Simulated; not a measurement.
# F6Rb2Th, PBE: a self-consistent calculation at fixed positions

Program: an electronic-structure code (development build), plane waves with its own PAW datasets. The cell is strained, with displaced atoms. It was generated, and needn't be a real material.

## Input

Lengths are in Å, energies in eV and positions fractional. Keys for the starting density, mixing and convergence are left out.

```yaml
crystal:
  lattice:
    - [3.462576, 5.982952, 0.024976]
    - [-3.470159, 5.98733, -0.026782]
    - [0.028939, -0.000583, 3.833578]
  atoms:
    - { symbol: F, position: [0.219866, 0.779977, 0.517127] }
    - { symbol: F, position: [0.782279, 0.991117, 0.523578] }
    - { symbol: F, position: [0.009966, 0.219442, 0.544934] }
    - { symbol: Rb, position: [0.328563, 0.340414, 0.531171] }
    - { symbol: Rb, position: [0.672713, 0.672758, 0.490136] }
    - { symbol: F, position: [0.612379, 0.368963, 0.993659] }
    - { symbol: F, position: [0.346725, 0.004163, 0.046769] }
    - { symbol: F, position: [0.02383, 0.619612, 0.987983] }
    - { symbol: Th, position: [0.993837, 0.992517, 0.005926] }
kpoints:
  mp_grid: { grid: [3, 3, 5], shift: [0.0, 0.5, 0.0] }
magnetization:
  spin_polarized: false
scf:
  occupations: { method: fermi_dirac }
  lower_state_search: "off"
hamiltonian:
  pseudopotentials: { kind: paw }
  xc: pbe
basis:
  ecutwfc: 420
```

## Result

- Free energy: -24633.2795 eV per cell, -2737.0311 eV per atom (its zero depends on the PAW datasets)
- Energy extrapolated to zero smearing: -24633.2795 eV per cell
- Valence electrons: 72
- k-points at the start of the run: 23
- Spin: not polarised

Electrons near each atom are the smooth valence density's integral over a sphere (radii in Å: F 0.96, Rb 1.40, Th 1.40). The spheres may overlap, only waves up to 11 Å⁻¹ are summed, and the values aren't ionic charges.

| Atom | Electrons |
|---|---|
| F 1 | 6.72 |
| F 2 | 6.73 |
| F 3 | 6.70 |
| Rb 4 | 7.50 |
| Rb 5 | 7.48 |
| F 6 | 6.66 |
| F 7 | 6.67 |
| F 8 | 6.68 |
| Th 9 | 8.34 |

Long-wave Fourier components of the smooth valence density, as its integral over the cell times exp(-iG·r), in electrons:

| h k l | d, Å | Re | Im |
|---|---|---|---|
| 0 1 0 | 6.002 | 7.64 | 0.49 |
| 1 0 0 | 5.995 | 8.63 | -2.32 |
| 1 1 0 | 5.985 | 7.93 | 1.67 |
| 0 0 1 | 3.833 | -5.06 | 2.73 |
| 1 -1 0 | 3.466 | 4.42 | -4.85 |
| 1 2 0 | 3.460 | 3.11 | -5.93 |
| 2 1 0 | 3.456 | 0.88 | 4.64 |
| 0 1 -1 | 3.250 | -3.19 | 0.38 |
| 1 0 1 | 3.249 | -1.44 | 1.49 |
| 1 1 -1 | 3.228 | 2.74 | -0.66 |
| 1 1 1 | 3.228 | -1.17 | 2.27 |
| 0 1 1 | 3.212 | 0.25 | -2.36 |
| 1 0 -1 | 3.211 | -0.44 | -3.81 |
| 0 2 0 | 3.001 | 0.41 | 1.01 |

This state isn't known to be the ground state.
